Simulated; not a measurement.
# HgSbF6, PBEsol: a self-consistent calculation at fixed positions

Program: an electronic-structure code (development build), plane waves with its own PAW datasets. The cell is a known structure type with other elements put in, at an estimated volume, with no exact symmetry. It was generated, and needn't be a real material.

## Input

Lengths are in Å, energies in eV and positions fractional. Keys for the starting density, mixing and convergence are left out.

```yaml
crystal:
  lattice:
    - [0.03383157, 5.96995178, 0.08546127]
    - [6.063007, 0.03383157, -0.01435131]
    - [3.05936754, 2.93669453, -4.63808619]
  atoms:
    - { symbol: Hg, position: [0.99631, 0.000824, 0.002351] }
    - { symbol: Sb, position: [0.497772, 0.492546, 0.00633] }
    - { symbol: F, position: [0.238251, 0.249737, 0.000435] }
    - { symbol: F, position: [0.247685, 0.751537, 0.999726] }
    - { symbol: F, position: [0.765209, 0.766286, 0.998604] }
    - { symbol: F, position: [0.759865, 0.249019, 0.993265] }
    - { symbol: F, position: [0.217566, 0.217783, 0.566618] }
    - { symbol: F, position: [0.794396, 0.78453, 0.431615] }
kpoints:
  mp_grid: { grid: [4, 4, 4], shift: [0.5, 0.5, 0.5] }
magnetization:
  spin_polarized: false
scf:
  occupations: { method: fermi_dirac, width: 0.0686 }
  lower_state_search: "off"
hamiltonian:
  pseudopotentials: { kind: paw }
  xc: pbesol
basis:
  ecutwfc: 420
```

## Result

- Free energy: -24874.0847 eV per cell, -3109.2606 eV per atom (its zero depends on the PAW datasets)
- Energy extrapolated to zero smearing: -24874.0718 eV per cell
- Valence electrons: 77
- k-points at the start of the run: 32
- Spin: not polarised

Electrons near each atom are the smooth valence density's integral over a sphere (radii in Å: Hg 1.40, Sb 1.40, F 0.96). The spheres may overlap, only waves up to 11 Å⁻¹ are summed, and the values aren't ionic charges.

| Atom | Electrons |
|---|---|
| Hg 1 | 18.95 |
| Sb 2 | 12.65 |
| F 3 | 6.67 |
| F 4 | 6.67 |
| F 5 | 6.68 |
| F 6 | 6.69 |
| F 7 | 6.64 |
| F 8 | 6.65 |

Long-wave Fourier components of the smooth valence density, as its integral over the cell times exp(-iG·r), in electrons:

| h k l | d, Å | Re | Im |
|---|---|---|---|
| 0 1 1 | 5.098 | 8.51 | -0.41 |
| 1 0 0 | 5.096 | 9.49 | 0.08 |
| 0 1 0 | 5.074 | 8.26 | -0.65 |
| 1 0 1 | 4.966 | 8.35 | 0.34 |
| 0 0 1 | 4.672 | 40.9 | -0.42 |
| 1 1 1 | 4.277 | 38.7 | 0.45 |
| 1 -1 0 | 4.229 | 38.4 | 0.47 |
| 1 1 0 | 3.182 | 11.9 | 1.64 |
| 1 -1 -1 | 3.173 | 11.8 | 1.89 |
| 1 1 2 | 3.129 | 11.5 | 0.84 |
| 1 -1 1 | 3.099 | 11.3 | 0.24 |
| 0 2 1 | 3.031 | 10.3 | 0.92 |
| 2 0 1 | 2.984 | 10.2 | 0.00 |
| 1 0 -1 | 2.794 | -1.56 | 0.24 |

This state isn't known to be the ground state.
